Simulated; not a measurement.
# Tl8Si2, r2SCAN: a self-consistent calculation at fixed positions

Program: an electronic-structure code (development build), plane waves with its own PAW datasets. The cell is a known structure type with other elements put in, at an estimated volume. It was generated, and needn't be a real material.

## Input

Lengths are in Å, energies in eV and positions fractional. Keys for the starting density, mixing and convergence are left out.

```yaml
crystal:
  lattice:
    - [5.092294, 0.0, 0.0]
    - [0.0, 5.092294, 0.0]
    - [0.0, 0.0, 10.656181]
  atoms:
    - { symbol: Tl, position: [0.0, 0.0, 0.0] }
    - { symbol: Tl, position: [0.5, 0.5, 0.0] }
    - { symbol: Tl, position: [0.0, 0.5, 0.481] }
    - { symbol: Tl, position: [0.5, 0.0, 0.519] }
    - { symbol: Si, position: [0.0, 0.5, 0.169] }
    - { symbol: Si, position: [0.5, 0.0, 0.831] }
    - { symbol: Tl, position: [0.0, 0.0, 0.304] }
    - { symbol: Tl, position: [0.5, 0.5, 0.304] }
    - { symbol: Tl, position: [0.5, 0.5, 0.696] }
    - { symbol: Tl, position: [0.0, 0.0, 0.696] }
kpoints:
  mp_grid: { grid: [4, 4, 2], shift: [0.5, 0.5, 0.0] }
magnetization:
  spin_polarized: false
scf:
  occupations: { method: fermi_dirac }
  lower_state_search: "off"
hamiltonian:
  pseudopotentials: { kind: paw }
  xc: r2scan
basis:
  ecutwfc: 500
```

## Result

- Free energy: -92943.9082 eV per cell, -9294.3908 eV per atom (its zero depends on the PAW datasets)
- Energy extrapolated to zero smearing: -92943.8396 eV per cell
- Valence electrons: 112
- k-points at the start of the run: 6
- Spin: not polarised

Electrons near each atom are the smooth valence density's integral over a sphere (radii in Å: Tl 1.40, Si 1.40). The spheres may overlap, only waves up to 11 Å⁻¹ are summed, and the values aren't ionic charges.

| Atom | Electrons |
|---|---|
| Tl 1 | 11.24 |
| Tl 2 | 11.24 |
| Tl 3 | 11.30 |
| Tl 4 | 11.30 |
| Si 5 | 2.99 |
| Si 6 | 2.99 |
| Tl 7 | 11.31 |
| Tl 8 | 11.31 |
| Tl 9 | 11.31 |
| Tl 10 | 11.31 |

Long-wave Fourier components of the smooth valence density, as its integral over the cell times exp(-iG·r), in electrons:

| h k l | d, Å | Re | Im |
|---|---|---|---|
| 0 0 1 | 10.656 | -12.6 | 0.00 |
| 0 0 2 | 5.328 | 5.85 | 0.00 |
| 0 1 1 | 4.595 | 0.00 | 6.41 |
| 0 1 -1 | 4.595 | 0.00 | -6.41 |
| 1 0 1 | 4.595 | 0.00 | -6.41 |
| 1 0 -1 | 4.595 | 0.00 | 6.41 |
| 0 1 2 | 3.681 | 0.00 | -1.09 |
| 0 1 -2 | 3.681 | 0.00 | 1.09 |
| 1 0 2 | 3.681 | 0.00 | 1.09 |
| 1 0 -2 | 3.681 | 0.00 | -1.09 |
| 1 1 0 | 3.601 | 29.6 | 0.00 |
| 1 -1 0 | 3.601 | 29.6 | 0.00 |
| 0 0 3 | 3.552 | 25.5 | 0.00 |
| 1 1 1 | 3.411 | 19.3 | 0.00 |

This state isn't known to be the ground state.
